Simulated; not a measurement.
# B6Au4, r2SCAN: a self-consistent calculation at fixed positions

Program: an electronic-structure code (development build), plane waves with its own PAW datasets. The cell is a known structure type with other elements put in, at an estimated volume. It was generated, and needn't be a real material.

## Input

Lengths are in Å, energies in eV and positions fractional. Keys for the starting density, mixing and convergence are left out.

```yaml
crystal:
  lattice:
    - [0.0, 0.0, 3.782733]
    - [0.0, -5.184256, 1.891367]
    - [6.321146, 0.0, -1.891367]
  atoms:
    - { symbol: B, position: [0.8107, 0.0, 0.0] }
    - { symbol: B, position: [0.5607, 0.5, 0.5] }
    - { symbol: B, position: [0.9391, 0.5332, 0.165] }
    - { symbol: B, position: [0.3073, 0.4668, 0.835] }
    - { symbol: B, position: [0.5241, 0.0332, 0.335] }
    - { symbol: B, position: [0.2223, 0.9668, 0.665] }
    - { symbol: Au, position: [0.5871, 0.7342, 0.9084] }
    - { symbol: Au, position: [0.4129, 0.2658, 0.0916] }
    - { symbol: Au, position: [0.4287, 0.2342, 0.5916] }
    - { symbol: Au, position: [0.0713, 0.7658, 0.4084] }
kpoints:
  mp_grid: { grid: [5, 4, 3], shift: [0.0, 0.5, 0.0] }
magnetization:
  spin_polarized: false
scf:
  occupations: { method: fermi_dirac }
  lower_state_search: "off"
hamiltonian:
  pseudopotentials: { kind: paw }
  xc: r2scan
basis:
  ecutwfc: 500
```

## Result

- Free energy: -53574.3163 eV per cell, -5357.4316 eV per atom (its zero depends on the PAW datasets)
- Energy extrapolated to zero smearing: -53574.2608 eV per cell
- Valence electrons: 94
- k-points at the start of the run: 30
- Spin: not polarised

Electrons near each atom are the smooth valence density's integral over a sphere (radii in Å: B 1.15, Au 1.40). The spheres may overlap, only waves up to 11 Å⁻¹ are summed, and the values aren't ionic charges.

| Atom | Electrons |
|---|---|
| B 1 | 3.13 |
| B 2 | 3.13 |
| B 3 | 3.14 |
| B 4 | 3.14 |
| B 5 | 3.14 |
| B 6 | 3.14 |
| Au 7 | 18.72 |
| Au 8 | 18.72 |
| Au 9 | 18.72 |
| Au 10 | 18.72 |

Long-wave Fourier components of the smooth valence density, as its integral over the cell times exp(-iG·r), in electrons:

| h k l | d, Å | Re | Im |
|---|---|---|---|
| 0 1 1 | 4.008 | -4.79 | 0.00 |
| 0 1 -1 | 4.008 | -4.79 | 0.00 |
| 1 0 -1 | 3.421 | -11.4 | 23.4 |
| 1 1 -1 | 3.421 | -23.4 | -11.4 |
| 1 0 0 | 3.421 | -23.4 | -11.4 |
| 1 1 0 | 3.421 | -11.4 | 23.4 |
| 0 0 2 | 3.161 | 20.0 | 0.00 |
| 1 0 1 | 2.717 | -16.6 | -2.03 |
| 1 0 -2 | 2.717 | 2.04 | -16.7 |
| 1 1 -2 | 2.717 | -16.7 | -2.04 |
| 1 1 1 | 2.717 | 2.04 | -16.7 |
| 0 1 2 | 2.699 | -37.5 | 0.00 |
| 0 1 -2 | 2.699 | 37.5 | 0.00 |
| 0 2 0 | 2.592 | -34.2 | 0.00 |

This state isn't known to be the ground state.
